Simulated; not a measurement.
# Se8RbCr5, PBE: a self-consistent calculation at fixed positions

Program: an electronic-structure code (development build), plane waves with its own PAW datasets. The cell is a slab in vacuum. It was generated, and needn't be a real material.

## Input

Lengths are in Å, energies in eV and positions fractional. Keys for the starting density, mixing and convergence are left out.

```yaml
crystal:
  lattice:
    - [9.359139, 0.0, 0.0]
    - [-0.181423, 3.652868, 0.0]
    - [0.0, 0.0, 18.143621]
  atoms:
    - { symbol: Se, position: [0.030707, 0.937182, 0.373298] }
    - { symbol: Se, position: [0.3639, 0.366442, 0.398038] }
    - { symbol: Rb, position: [0.577513, 0.365284, 0.125391] }
    - { symbol: Se, position: [0.68457, 0.901178, 0.293656] }
    - { symbol: Se, position: [0.730715, 0.376751, 0.452361] }
    - { symbol: Se, position: [0.288421, 0.894384, 0.219988] }
    - { symbol: Se, position: [0.858985, 0.895149, 0.025498] }
    - { symbol: Se, position: [0.944858, 0.398314, 0.204298] }
    - { symbol: Se, position: [0.192151, 0.368104, 0.044777] }
    - { symbol: Cr, position: [0.586849, 0.915646, 0.417038] }
    - { symbol: Cr, position: [0.83871, 0.393988, 0.33222] }
    - { symbol: Cr, position: [0.26906, 0.904658, 0.464827] }
    - { symbol: Cr, position: [0.186793, 0.426483, 0.288409] }
    - { symbol: Cr, position: [0.086434, 0.905425, 0.119576] }
kpoints:
  mp_grid: { grid: [2, 5, 1], shift: [0.5, 0.5, 0.0] }
magnetization:
  spin_polarized: false
scf:
  occupations: { method: fermi_dirac }
  lower_state_search: "off"
hamiltonian:
  pseudopotentials: { kind: paw }
  xc: pbe
basis:
  ecutwfc: 420
```

## Result

- Free energy: -63906.5655 eV per cell, -4564.7547 eV per atom (its zero depends on the PAW datasets)
- Energy extrapolated to zero smearing: -63906.0928 eV per cell
- Valence electrons: 207
- k-points at the start of the run: 5
- Spin: not polarised

Electrons near each atom are the smooth valence density's integral over a sphere (radii in Å: Se 1.40, Rb 1.40, Cr 1.40). The spheres may overlap, only waves up to 11 Å⁻¹ are summed, and the values aren't ionic charges.

| Atom | Electrons |
|---|---|
| Se 1 | 14.96 |
| Se 2 | 15.21 |
| Rb 3 | 7.46 |
| Se 4 | 15.13 |
| Se 5 | 15.22 |
| Se 6 | 15.12 |
| Se 7 | 14.68 |
| Se 8 | 14.94 |
| Se 9 | 14.91 |
| Cr 10 | 13.40 |
| Cr 11 | 13.44 |
| Cr 12 | 13.15 |
| Cr 13 | 13.23 |
| Cr 14 | 13.11 |

Long-wave Fourier components of the smooth valence density, as its integral over the cell times exp(-iG·r), in electrons:

| h k l | d, Å | Re | Im |
|---|---|---|---|
| 0 0 1 | 18.144 | -24.1 | -129 |
| 1 0 0 | 9.348 | 26.5 | -7.60 |
| 0 0 2 | 9.072 | 4.97 | 33.1 |
| 1 0 1 | 8.310 | 22.7 | -27.6 |
| 1 0 -1 | 8.310 | 35.2 | 10.7 |
| 1 0 2 | 6.510 | -23.5 | -14.9 |
| 1 0 -2 | 6.510 | 6.83 | 19.2 |
| 0 0 3 | 6.048 | 18.7 | -45.8 |
| 1 0 3 | 5.078 | 13.2 | 19.0 |
| 1 0 -3 | 5.078 | 16.6 | 8.07 |
| 2 0 0 | 4.674 | -36.3 | -6.33 |
| 0 0 4 | 4.536 | 3.24 | 6.52 |
| 2 0 1 | 4.526 | 6.88 | 14.5 |
| 2 0 -1 | 4.526 | 19.0 | -17.1 |

This state isn't known to be the ground state.
